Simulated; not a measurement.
# OSi2Ni2, PBE: a self-consistent calculation at fixed positions

Program: an electronic-structure code (development build), plane waves with its own PAW datasets. The cell is a known structure type with other elements put in, then strained and with its atoms displaced. It was generated, and needn't be a real material.

## Input

Lengths are in Å, energies in eV and positions fractional. Keys for the starting density, mixing and convergence are left out.

```yaml
crystal:
  lattice:
    - [-0.063013, 3.656809, -0.049628]
    - [3.50988, -0.063013, -0.092023]
    - [1.842205, 1.860951, -4.625611]
  atoms:
    - { symbol: O, position: [0.00727, 0.022515, 0.997226] }
    - { symbol: Si, position: [0.376058, 0.381517, 0.226733] }
    - { symbol: Si, position: [0.601362, 0.603334, 0.770068] }
    - { symbol: Ni, position: [0.775545, 0.265094, 0.498062] }
    - { symbol: Ni, position: [0.247322, 0.755641, 0.491121] }
kpoints:
  mp_grid: { grid: [5, 6, 4], shift: [0.0, 0.0, 0.5] }
magnetization:
  spin_polarized: false
scf:
  occupations: { method: fermi_dirac }
  lower_state_search: "off"
hamiltonian:
  pseudopotentials: { kind: paw }
  xc: pbe
basis:
  ecutwfc: 420
```

## Result

- Free energy: -13514.8898 eV per cell, -2702.9780 eV per atom (its zero depends on the PAW datasets)
- Energy extrapolated to zero smearing: -13514.8690 eV per cell
- Valence electrons: 50
- k-points at the start of the run: 60
- Spin: not polarised

Electrons near each atom are the smooth valence density's integral over a sphere (radii in Å: O 0.95, Si 1.40, Ni 1.38). The spheres may overlap, only waves up to 11 Å⁻¹ are summed, and the values aren't ionic charges.

| Atom | Electrons |
|---|---|
| O 1 | 5.34 |
| Si 2 | 4.30 |
| Si 3 | 4.13 |
| Ni 4 | 18.38 |
| Ni 5 | 18.38 |

Long-wave Fourier components of the smooth valence density, as its integral over the cell times exp(-iG·r), in electrons:

| h k l | d, Å | Re | Im |
|---|---|---|---|
| 0 0 1 | 4.549 | -25.6 | -0.98 |
| 1 0 1 | 3.425 | -0.65 | -0.18 |
| 1 0 0 | 3.357 | 5.14 | -0.55 |
| 0 1 1 | 3.330 | 4.07 | -0.73 |
| 0 1 0 | 3.214 | 1.82 | -0.69 |
| 1 -1 0 | 2.576 | -19.8 | 0.58 |
| 1 1 1 | 2.485 | -19.2 | 2.03 |
| 1 0 2 | 2.368 | 7.23 | 0.01 |
| 0 1 2 | 2.356 | 2.21 | -0.34 |
| 1 0 -1 | 2.301 | 2.35 | -0.02 |
| 0 0 2 | 2.274 | 26.1 | 1.69 |
| 1 -1 -1 | 2.260 | 26.5 | -0.67 |
| 0 1 -1 | 2.235 | 3.81 | -0.53 |
| 1 1 2 | 2.235 | 25.9 | -2.09 |

This state isn't known to be the ground state.
